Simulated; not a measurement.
# TbSi2Rh2, PBE: a self-consistent calculation at fixed positions

Program: an electronic-structure code (development build), plane waves with its own PAW datasets. The cell is a known structure type with other elements put in, then strained and with its atoms displaced. It was generated, and needn't be a real material.

## Input

Lengths are in Å, energies in eV and positions fractional. Keys for the starting density, mixing and convergence are left out.

```yaml
crystal:
  lattice:
    - [0.045902, 3.972715, 0.071365]
    - [3.885509, 0.045902, 0.000464]
    - [1.965104, 1.916666, -5.16328]
  atoms:
    - { symbol: Tb, position: [0.028952, 0.01073, 0.972506] }
    - { symbol: Si, position: [0.333761, 0.324987, 0.249511] }
    - { symbol: Si, position: [0.563838, 0.565163, 0.80017] }
    - { symbol: Rh, position: [0.707746, 0.248309, 0.510689] }
    - { symbol: Rh, position: [0.204834, 0.765382, 0.48583] }
kpoints:
  mp_grid: { grid: [5, 5, 4], shift: [0.0, 0.5, 0.5] }
magnetization:
  spin_polarized: false
scf:
  occupations: { method: fermi_dirac }
  lower_state_search: "off"
hamiltonian:
  pseudopotentials: { kind: paw }
  xc: pbe
basis:
  ecutwfc: 420
```

## Result

- Free energy: -24020.2510 eV per cell, -4804.0502 eV per atom (its zero depends on the PAW datasets)
- Energy extrapolated to zero smearing: -24019.8388 eV per cell
- Valence electrons: 61
- k-points at the start of the run: 50
- Spin: not polarised

Electrons near each atom are the smooth valence density's integral over a sphere (radii in Å: Tb 1.40, Si 1.40, Rh 1.40). The spheres may overlap, only waves up to 11 Å⁻¹ are summed, and the values aren't ionic charges.

| Atom | Electrons |
|---|---|
| Tb 1 | 16.99 |
| Si 2 | 4.23 |
| Si 3 | 3.82 |
| Rh 4 | 16.56 |
| Rh 5 | 16.63 |

Long-wave Fourier components of the smooth valence density, as its integral over the cell times exp(-iG·r), in electrons:

| h k l | d, Å | Re | Im |
|---|---|---|---|
| 0 0 1 | 5.197 | -12.5 | 2.24 |
| 1 0 0 | 3.754 | 11.0 | -3.28 |
| 1 0 1 | 3.665 | 8.65 | -1.22 |
| 0 1 1 | 3.639 | 11.2 | 0.83 |
| 0 1 0 | 3.638 | 12.3 | -1.81 |
| 1 1 1 | 2.810 | -7.13 | -4.78 |
| 1 -1 0 | 2.745 | -6.38 | -7.50 |
| 1 0 -1 | 2.658 | 11.9 | -2.96 |
| 0 0 2 | 2.598 | 26.9 | 4.35 |
| 0 1 2 | 2.586 | 8.52 | 2.88 |
| 0 1 -1 | 2.585 | 8.05 | -1.95 |
| 1 0 2 | 2.565 | 13.6 | 2.53 |
| 1 1 0 | 2.498 | 27.0 | 1.69 |
| 1 -1 -1 | 2.452 | 26.2 | 2.61 |

This state isn't known to be the ground state.
